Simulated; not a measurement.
# CuS4, a composed functional: a self-consistent calculation at fixed positions

Program: an electronic-structure code (development build), plane waves with its own PAW datasets. The system is an isolated atom, molecule or cluster in a periodic box.

## Input

Lengths are in Å, energies in eV and positions fractional. Keys for the starting density, mixing and convergence are left out.

```yaml
crystal:
  lattice:
    - [14.672529, 0.0, 0.0]
    - [0.0, 14.59346, 0.0]
    - [0.0, 0.0, 14.54009]
  atoms:
    - { symbol: Cu, position: [0.518308624, 0.497204369, 0.471243996], spin: 1 }
    - { symbol: S, position: [0.62656609, 0.375457219, 0.445685123] }
    - { symbol: S, position: [0.543626009, 0.624542781, 0.376835342] }
    - { symbol: S, position: [0.523724487, 0.54206714, 0.623164658] }
    - { symbol: S, position: [0.37343391, 0.43468016, 0.431979499] }
kpoints:
  mp_grid: { grid: [1, 1, 1], shift: [0, 0, 0] }
magnetization:
  spin_polarized: true
scf:
  occupations: { method: fermi_dirac, width: 0.0612 }
hamiltonian:
  pseudopotentials: { kind: paw }
  xc: { exchange: pbe, correlation: pbe, exx: { coeff: 0.111 } }
basis:
  ecutwfc: 420
```

## Result

- Free energy: -10226.2884 eV per cell, -2045.2577 eV per atom (its zero depends on the PAW datasets)
- Energy extrapolated to zero smearing: -10226.2874 eV per cell
- Valence electrons: 43
- k-points at the start of the run: 1
- Spin: collinear
- Total spin moment of the cell: about 7.0 μB

Electrons near each atom are the smooth valence density's integral over a sphere (radii in Å: Cu 1.40, S 1.32). The spheres may overlap, only waves up to 11 Å⁻¹ are summed, and the values aren't ionic charges. The spin moments are the program's own, from other spheres that don't overlap.

| Atom | Electrons | Spin moment, μB |
|---|---|---|
| Cu 1 | 18.49 | 0.59 |
| S 2 | 4.83 | 1.04 |
| S 3 | 4.85 | 0.98 |
| S 4 | 4.86 | 0.95 |
| S 5 | 4.84 | 1.02 |

Long-wave Fourier components of the smooth valence density, as its integral over the cell times exp(-iG·r), in electrons:

| h k l | d, Å | Re | Im |
|---|---|---|---|
| 1 0 0 | 14.672 | -38.0 | 4.57 |
| 0 1 0 | 14.594 | -37.8 | -1.14 |
| 0 0 1 | 14.540 | -37.4 | -7.70 |
| 1 1 0 | 10.347 | 33.7 | -3.74 |
| 1 -1 0 | 10.347 | 33.8 | -2.57 |
| 1 0 1 | 10.328 | 33.6 | 2.24 |
| 1 0 -1 | 10.328 | 32.5 | -10.0 |
| 0 1 1 | 10.300 | 32.6 | 7.95 |
| 0 1 -1 | 10.300 | 33.7 | -3.55 |
| 1 1 1 | 8.430 | -30.0 | -2.13 |
| 1 1 -1 | 8.430 | -30.0 | 6.38 |
| 1 -1 1 | 8.430 | -29.4 | -1.55 |
| 1 -1 -1 | 8.430 | -29.4 | 8.13 |
| 2 0 0 | 7.336 | 26.7 | -8.32 |

This state isn't known to be the ground state.
